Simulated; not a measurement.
# Cs2S4Ag6, LDA: a self-consistent calculation at fixed positions

Program: an electronic-structure code (development build), plane waves with its own PAW datasets. The cell is a known structure type with other elements put in, at an estimated volume, with no exact symmetry. It was generated, and needn't be a real material.

## Input

Lengths are in Å, energies in eV and positions fractional. Keys for the starting density, mixing and convergence are left out.

```yaml
crystal:
  lattice:
    - [0.02232907, 4.42561121, 0.01436418]
    - [8.28061994, -2.17105052, -0.0613474]
    - [3.65276035, -0.00933885, -8.33249769]
  atoms:
    - { symbol: Cs, position: [0.135806, 0.272901, 0.958585] }
    - { symbol: Cs, position: [0.864036, 0.724906, 0.040417] }
    - { symbol: S, position: [0.196676, 0.382245, 0.319634] }
    - { symbol: S, position: [0.803633, 0.611761, 0.683698] }
    - { symbol: Ag, position: [0.594441, 0.192446, 0.351383] }
    - { symbol: Ag, position: [0.417142, 0.812457, 0.644161] }
    - { symbol: Ag, position: [0.674722, 0.375729, 0.572686] }
    - { symbol: Ag, position: [0.31075, 0.61755, 0.427792] }
    - { symbol: Ag, position: [0.067629, 0.115298, 0.601989] }
    - { symbol: Ag, position: [0.950098, 0.886469, 0.397151] }
    - { symbol: S, position: [0.516101, 0.039483, 0.763911] }
    - { symbol: S, position: [0.477193, 0.959272, 0.233829] }
kpoints:
  mp_grid: { grid: [4, 3, 2], shift: [0.5, 0.5, 0.5] }
magnetization:
  spin_polarized: false
scf:
  occupations: { method: fermi_dirac }
  lower_state_search: "off"
hamiltonian:
  pseudopotentials: { kind: paw }
  xc: lda
basis:
  ecutwfc: 420
```

## Result

- Free energy: -59240.8848 eV per cell, -4936.7404 eV per atom (its zero depends on the PAW datasets)
- Energy extrapolated to zero smearing: -59240.8833 eV per cell
- Valence electrons: 156
- k-points at the start of the run: 12
- Spin: not polarised

Electrons near each atom are the smooth valence density's integral over a sphere (radii in Å: Cs 1.40, S 1.32, Ag 1.40). The spheres may overlap, only waves up to 11 Å⁻¹ are summed, and the values aren't ionic charges.

| Atom | Electrons |
|---|---|
| Cs 1 | 6.67 |
| Cs 2 | 6.67 |
| S 3 | 5.19 |
| S 4 | 5.17 |
| Ag 5 | 18.00 |
| Ag 6 | 17.99 |
| Ag 7 | 18.01 |
| Ag 8 | 17.99 |
| Ag 9 | 18.03 |
| Ag 10 | 18.01 |
| S 11 | 5.24 |
| S 12 | 5.22 |

Long-wave Fourier components of the smooth valence density, as the integral over the cell of the density times exp(-iG·r), in electrons:

| h k l | d, Å | Re | Im |
|---|---|---|---|
| 0 0 1 | 8.308 | -71.3 | -0.23 |
| 0 1 0 | 7.572 | 14.2 | -1.01 |
| 0 1 1 | 7.260 | -5.48 | 0.74 |
| 0 1 -1 | 4.720 | -1.91 | 0.25 |
| 0 1 2 | 4.496 | -14.6 | -0.35 |
| 1 0 0 | 4.261 | -8.93 | -1.39 |
| 1 -1 0 | 4.234 | -4.39 | -1.41 |
| 0 0 2 | 4.154 | 14.4 | -0.19 |
| 0 2 1 | 4.140 | -1.59 | -0.58 |
| 1 -1 -1 | 3.971 | 6.95 | -0.25 |
| 1 0 1 | 3.970 | 9.66 | 0.24 |
| 0 2 0 | 3.786 | -16.8 | 0.65 |
| 1 0 -1 | 3.635 | 6.08 | 2.54 |
| 0 2 2 | 3.630 | 2.53 | 0.63 |

This state isn't known to be the ground state.
